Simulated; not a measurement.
# TaS2, a composed functional: a self-consistent calculation at fixed positions

Program: an electronic-structure code (development build), plane waves with its own PAW datasets. The cell matches entry 9009134 of the Crystallography Open Database, at 1.038 times its volume per atom.

## Input

Lengths are in Å, energies in eV and positions fractional. Keys for the starting density, mixing and convergence are left out.

```yaml
crystal:
  lattice:
    - [1.68091, 2.911417, 0.0]
    - [-1.68091, 2.911417, 0.0]
    - [0.0, -1.940945, 6.173466]
  atoms:
    - { symbol: Ta, position: [0.0, 0.0, 0.0] }
    - { symbol: S, position: [0.25, 0.25, 0.75] }
    - { symbol: S, position: [0.75, 0.75, 0.25] }
kpoints:
  mp_grid: { grid: [6, 6, 3], shift: [0.5, 0.5, 0.0] }
magnetization:
  spin_polarized: false
scf:
  occupations: { method: fermi_dirac }
  lower_state_search: "off"
hamiltonian:
  pseudopotentials: { kind: paw }
  xc: { exchange: r2scan, correlation: pbe }
basis:
  ecutwfc: 500
```

## Result

- Free energy: -11757.6699 eV per cell, -3919.2233 eV per atom (its zero depends on the PAW datasets)
- Energy extrapolated to zero smearing: -11757.6507 eV per cell
- Valence electrons: 25
- k-points at the start of the run: 33
- Spin: not polarised

Electrons near each atom are the smooth valence density's integral over a sphere (radii in Å: Ta 1.40, S 1.32). The spheres may overlap, only waves up to 11 Å⁻¹ are summed, and the values aren't ionic charges.

| Atom | Electrons |
|---|---|
| Ta 1 | 11.22 |
| S 2 | 5.51 |
| S 3 | 5.51 |

Long-wave Fourier components of the smooth valence density, as its integral over the cell times exp(-iG·r), in electrons:

| h k l | d, Å | Re | Im |
|---|---|---|---|
| 0 0 1 | 6.173 | 10.7 | 0.00 |
| 0 0 2 | 3.087 | 1.17 | 0.00 |
| 1 0 0 | 2.876 | 6.17 | 0.00 |
| 1 1 -1 | 2.876 | 6.17 | 0.00 |
| 0 1 0 | 2.876 | 6.17 | 0.00 |
| 1 0 -1 | 2.777 | 1.35 | 0.00 |
| 0 1 -1 | 2.777 | 1.35 | 0.00 |
| 1 1 0 | 2.777 | 1.35 | 0.00 |
| 1 0 1 | 2.465 | 8.43 | 0.00 |
| 0 1 1 | 2.465 | 8.43 | 0.00 |
| 1 1 -2 | 2.465 | 8.40 | 0.00 |
| 0 1 -2 | 2.289 | 4.29 | 0.00 |
| 1 0 -2 | 2.289 | 4.29 | 0.00 |
| 1 1 1 | 2.289 | 4.30 | 0.00 |

This state isn't known to be the ground state.
